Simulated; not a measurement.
# Ni4La2Si4, PBE: a self-consistent calculation at fixed positions

Program: an electronic-structure code (development build), plane waves with its own PAW datasets. The cell is strained, with displaced atoms. It was generated, and needn't be a real material.

## Input

Lengths are in Å, energies in eV and positions fractional. Keys for the starting density, mixing and convergence are left out.

```yaml
crystal:
  lattice:
    - [-2.030148, 2.051073, 4.700157]
    - [3.998535, 0.000926, -0.026521]
    - [2.032, 6.066409, -4.662647]
  atoms:
    - { symbol: Ni, position: [0.13244, 0.247331, 0.619738] }
    - { symbol: Ni, position: [0.627976, 0.24333, 0.128502] }
    - { symbol: Ni, position: [0.380827, 0.748425, 0.875158] }
    - { symbol: Ni, position: [0.874605, 0.735898, 0.368845] }
    - { symbol: La, position: [0.985867, 0.010508, 0.997871] }
    - { symbol: La, position: [0.509809, 0.994414, 0.502206] }
    - { symbol: Si, position: [0.052233, 0.37231, 0.306245] }
    - { symbol: Si, position: [0.556542, 0.365952, 0.825874] }
    - { symbol: Si, position: [0.440614, 0.62385, 0.173428] }
    - { symbol: Si, position: [0.933426, 0.633883, 0.693183] }
kpoints:
  mp_grid: { grid: [4, 5, 3], shift: [0.5, 0.0, 0.5] }
magnetization:
  spin_polarized: false
scf:
  occupations: { method: fermi_dirac }
  lower_state_search: "off"
hamiltonian:
  pseudopotentials: { kind: paw }
  xc: pbe
basis:
  ecutwfc: 420
```

## Result

- Free energy: -38409.4495 eV per cell, -3840.9450 eV per atom (its zero depends on the PAW datasets)
- Energy extrapolated to zero smearing: -38409.3342 eV per cell
- Valence electrons: 110
- k-points at the start of the run: 30
- Spin: not polarised

Electrons near each atom are the smooth valence density's integral over a sphere (radii in Å: Ni 1.38, La 1.40, Si 1.40). The spheres may overlap, only waves up to 11 Å⁻¹ are summed, and the values aren't ionic charges.

| Atom | Electrons |
|---|---|
| Ni 1 | 17.90 |
| Ni 2 | 18.12 |
| Ni 3 | 18.08 |
| Ni 4 | 17.95 |
| La 5 | 8.40 |
| La 6 | 8.35 |
| Si 7 | 3.81 |
| Si 8 | 3.90 |
| Si 9 | 3.82 |
| Si 10 | 3.70 |

Long-wave Fourier components of the smooth valence density, as its integral over the cell times exp(-iG·r), in electrons:

| h k l | d, Å | Re | Im |
|---|---|---|---|
| 0 0 1 | 7.421 | 0.58 | -0.88 |
| 1 0 0 | 4.968 | -0.78 | 1.44 |
| 1 0 -1 | 4.677 | -50.0 | 2.57 |
| 1 0 1 | 3.736 | 6.88 | 0.01 |
| 0 0 2 | 3.711 | 5.52 | -0.02 |
| 1 -1 -1 | 3.694 | 6.56 | 0.16 |
| 0 1 0 | 3.659 | 5.51 | -0.25 |
| 1 -1 0 | 3.532 | -0.36 | 0.78 |
| 0 1 1 | 3.518 | 0.41 | 1.29 |
| 1 0 -2 | 3.386 | 0.57 | -1.49 |
| 1 -1 -2 | 3.120 | -0.11 | 3.39 |
| 0 1 -1 | 3.087 | 1.06 | -0.22 |
| 0 1 2 | 2.849 | -42.0 | -3.47 |
| 1 -1 1 | 2.848 | -42.2 | 3.09 |

This state isn't known to be the ground state.
